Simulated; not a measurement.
# I2Cl4Sr2Bi2, r2SCAN: a self-consistent calculation at fixed positions

Program: an electronic-structure code (development build), plane waves with its own PAW datasets. The cell is a known structure type with other elements put in, at an estimated volume. It was generated, and needn't be a real material.

## Input

Lengths are in Å, energies in eV and positions fractional. Keys for the starting density, mixing and convergence are left out.

```yaml
crystal:
  lattice:
    - [6.349069, 0.0, 0.0]
    - [3.174534, -7.316625, 0.0]
    - [0.0, 0.0, -6.202027]
  atoms:
    - { symbol: I, position: [0.7445, 0.511, 0.75] }
    - { symbol: I, position: [0.2555, 0.489, 0.25] }
    - { symbol: Cl, position: [0.247, 0.0, 0.0] }
    - { symbol: Cl, position: [0.753, 0.0, 0.5] }
    - { symbol: Cl, position: [0.753, 0.0, 0.0] }
    - { symbol: Cl, position: [0.247, 0.0, 0.5] }
    - { symbol: Sr, position: [0.405, 0.19, 0.75] }
    - { symbol: Sr, position: [0.595, 0.81, 0.25] }
    - { symbol: Bi, position: [0.0739, 0.8522, 0.75] }
    - { symbol: Bi, position: [0.9261, 0.1478, 0.25] }
kpoints:
  mp_grid: { grid: [3, 3, 3], shift: [0.0, 0.5, 0.0] }
magnetization:
  spin_polarized: false
scf:
  occupations: { method: fermi_dirac }
  lower_state_search: "off"
hamiltonian:
  pseudopotentials: { kind: paw }
  xc: r2scan
basis:
  ecutwfc: 500
```

## Result

- Free energy: -51326.8133 eV per cell, -5132.6813 eV per atom (its zero depends on the PAW datasets)
- Energy extrapolated to zero smearing: -51326.7378 eV per cell
- Valence electrons: 112
- k-points at the start of the run: 8
- Spin: not polarised

Electrons near each atom are the smooth valence density's integral over a sphere (radii in Å: I 1.40, Cl 1.28, Sr 1.40, Bi 1.40). The spheres may overlap, only waves up to 11 Å⁻¹ are summed, and the values aren't ionic charges.

| Atom | Electrons |
|---|---|
| I 1 | 15.09 |
| I 2 | 15.09 |
| Cl 3 | 6.55 |
| Cl 4 | 6.55 |
| Cl 5 | 6.55 |
| Cl 6 | 6.55 |
| Sr 7 | 8.17 |
| Sr 8 | 8.17 |
| Bi 9 | 13.08 |
| Bi 10 | 13.08 |

Long-wave Fourier components of the smooth valence density, as its integral over the cell times exp(-iG·r), in electrons:

| h k l | d, Å | Re | Im |
|---|---|---|---|
| 0 1 0 | 7.317 | 15.8 | 0.00 |
| 1 0 0 | 5.824 | 8.64 | 0.00 |
| 1 1 0 | 5.824 | 8.64 | 0.00 |
| 0 1 1 | 4.731 | -7.21 | 0.00 |
| 0 1 -1 | 4.731 | 7.21 | 0.00 |
| 1 0 1 | 4.246 | -9.19 | 0.00 |
| 1 0 -1 | 4.246 | 9.19 | 0.00 |
| 1 1 1 | 4.246 | 9.19 | 0.00 |
| 1 1 -1 | 4.246 | -9.19 | 0.00 |
| 1 -1 0 | 3.868 | 8.67 | 0.00 |
| 1 2 0 | 3.868 | 8.67 | 0.00 |
| 0 2 0 | 3.658 | 27.7 | 0.00 |
| 1 -1 1 | 3.282 | 48.6 | 0.00 |
| 1 -1 -1 | 3.282 | -48.6 | 0.00 |

This state isn't known to be the ground state.
